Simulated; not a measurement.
# Rb2F6Tl, PBE: a self-consistent calculation at fixed positions

Program: an electronic-structure code (development build), plane waves with its own PAW datasets. The cell is a known structure type with other elements put in, then strained and with its atoms displaced. It was generated, and needn't be a real material.

## Input

Lengths are in Å, energies in eV and positions fractional. Keys for the starting density, mixing and convergence are left out.

```yaml
crystal:
  lattice:
    - [6.265721, 0.193155, -0.059536]
    - [-2.965584, 4.982066, 0.066735]
    - [-0.049, 0.035132, 4.898584]
  atoms:
    - { symbol: Rb, position: [0.310092, 0.603633, 0.647499] }
    - { symbol: Rb, position: [0.659873, 0.356406, 0.300025] }
    - { symbol: F, position: [0.145906, 0.846439, 0.210862] }
    - { symbol: F, position: [0.108423, 0.263033, 0.242965] }
    - { symbol: F, position: [0.690884, 0.82239, 0.258416] }
    - { symbol: F, position: [0.864739, 0.128455, 0.802658] }
    - { symbol: F, position: [0.24825, 0.123386, 0.725472] }
    - { symbol: F, position: [0.891184, 0.75385, 0.803634] }
    - { symbol: Tl, position: [0.99211, 0.983032, 0.009256] }
kpoints:
  mp_grid: { grid: [4, 4, 4], shift: [0.5, 0.5, 0.5] }
magnetization:
  spin_polarized: false
scf:
  occupations: { method: cold, width: 0.0177 }
  lower_state_search: "off"
hamiltonian:
  pseudopotentials: { kind: paw }
  xc: pbe
basis:
  ecutwfc: 420
```

## Result

- Free energy: -22819.8679 eV per cell, -2535.5409 eV per atom (its zero depends on the PAW datasets)
- Energy extrapolated to zero smearing: -22819.8681 eV per cell
- Valence electrons: 73
- k-points at the start of the run: 32
- Spin: not polarised

Electrons near each atom are the smooth valence density's integral over a sphere (radii in Å: Rb 1.40, F 0.96, Tl 1.40). The spheres may overlap, only waves up to 11 Å⁻¹ are summed, and the values aren't ionic charges.

| Atom | Electrons |
|---|---|
| Rb 1 | 7.47 |
| Rb 2 | 7.46 |
| F 3 | 6.83 |
| F 4 | 6.80 |
| F 5 | 6.75 |
| F 6 | 6.90 |
| F 7 | 6.79 |
| F 8 | 7.13 |
| Tl 9 | 14.64 |

Long-wave Fourier components of the smooth valence density, as its integral over the cell times exp(-iG·r), in electrons:

| h k l | d, Å | Re | Im |
|---|---|---|---|
| 1 0 0 | 5.483 | 20.2 | -0.88 |
| 1 -1 0 | 5.178 | 20.5 | 0.54 |
| 0 1 0 | 5.071 | 16.0 | 1.83 |
| 0 0 1 | 4.897 | 8.48 | -2.18 |
| 1 0 -1 | 3.670 | 10.5 | 1.15 |
| 1 0 1 | 3.635 | 17.5 | 6.74 |
| 1 -1 -1 | 3.603 | 11.0 | -3.93 |
| 0 1 1 | 3.550 | 13.3 | 4.20 |
| 1 -1 1 | 3.515 | 7.29 | -0.47 |
| 0 1 -1 | 3.496 | 11.5 | -0.08 |
| 2 -1 0 | 3.127 | 7.48 | 0.55 |
| 1 1 0 | 3.057 | 9.06 | 0.11 |
| 1 -2 0 | 2.897 | 6.04 | -2.90 |
| 2 0 0 | 2.741 | -7.23 | -3.72 |

This state isn't known to be the ground state.
